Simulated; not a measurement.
# Si4Nd4Ir4, r2SCAN: a self-consistent calculation at fixed positions

Program: an electronic-structure code (development build), plane waves with its own PAW datasets. The cell is a known structure type with other elements put in, at an estimated volume. It was generated, and needn't be a real material.

## Input

Lengths are in Å, energies in eV and positions fractional. Keys for the starting density, mixing and convergence are left out.

```yaml
crystal:
  lattice:
    - [6.94319817, 0.0, 0.0]
    - [0.0, 4.30994434, 0.0]
    - [0.0, 0.0, 7.72992748]
  atoms:
    - { symbol: Si, position: [0.2055, 0.25, 0.1152] }
    - { symbol: Si, position: [0.2945, 0.75, 0.6152] }
    - { symbol: Si, position: [0.7055, 0.25, 0.3848] }
    - { symbol: Si, position: [0.7945, 0.75, 0.8848] }
    - { symbol: Nd, position: [0.99205, 0.25, 0.68639] }
    - { symbol: Nd, position: [0.50795, 0.75, 0.18639] }
    - { symbol: Nd, position: [0.49205, 0.25, 0.81361] }
    - { symbol: Nd, position: [0.00795, 0.75, 0.31361] }
    - { symbol: Ir, position: [0.34184, 0.25, 0.43741] }
    - { symbol: Ir, position: [0.15816, 0.75, 0.93741] }
    - { symbol: Ir, position: [0.84184, 0.25, 0.06259] }
    - { symbol: Ir, position: [0.65816, 0.75, 0.56259] }
kpoints:
  mp_grid: { grid: [3, 4, 3], shift: [0.0, 0.0, 0.5] }
magnetization:
  spin_polarized: false
scf:
  occupations: { method: gaussian, width: 0.0171 }
  lower_state_search: standard
hamiltonian:
  pseudopotentials: { kind: paw }
  xc: r2scan
basis:
  ecutwfc: 500
```

## Result

- Free energy: -79731.9220 eV per cell, -6644.3268 eV per atom (its zero depends on the PAW datasets)
- Energy extrapolated to zero smearing: -79731.9179 eV per cell
- Valence electrons: 140
- k-points at the start of the run: 12
- Spin: not polarised

Electrons near each atom are the smooth valence density's integral over a sphere (radii in Å: Si 1.40, Nd 1.40, Ir 1.40). The spheres may overlap, only waves up to 11 Å⁻¹ are summed, and the values aren't ionic charges.

| Atom | Electrons |
|---|---|
| Si 1 | 3.53 |
| Si 2 | 3.53 |
| Si 3 | 3.53 |
| Si 4 | 3.53 |
| Nd 5 | 11.59 |
| Nd 6 | 11.59 |
| Nd 7 | 11.59 |
| Nd 8 | 11.59 |
| Ir 9 | 16.01 |
| Ir 10 | 16.01 |
| Ir 11 | 16.01 |
| Ir 12 | 16.01 |

Long-wave Fourier components of the smooth valence density, as the integral over the cell of the density times exp(-iG·r), in electrons:

| h k l | d, Å | Re | Im |
|---|---|---|---|
| 1 0 1 | 5.165 | 14.3 | 0.00 |
| 1 0 -1 | 5.165 | 14.3 | 0.00 |
| 0 0 2 | 3.865 | 11.6 | 0.00 |
| 0 1 1 | 3.764 | 7.49 | 0.00 |
| 0 1 -1 | 3.764 | -7.49 | 0.00 |
| 2 0 0 | 3.472 | 6.91 | 0.00 |
| 1 0 2 | 3.377 | 21.9 | 0.00 |
| 1 0 -2 | 3.377 | -21.9 | 0.00 |
| 1 1 1 | 3.309 | 29.4 | 0.00 |
| 1 1 -1 | 3.309 | 29.4 | 0.00 |
| 1 -1 1 | 3.309 | -29.4 | 0.00 |
| 1 -1 -1 | 3.309 | -29.4 | 0.00 |
| 2 0 1 | 3.167 | 10.4 | 0.00 |
| 2 0 -1 | 3.167 | -10.4 | 0.00 |

This state isn't known to be the ground state. Spin polarisation was switched off, and a magnetic state may lie much lower.
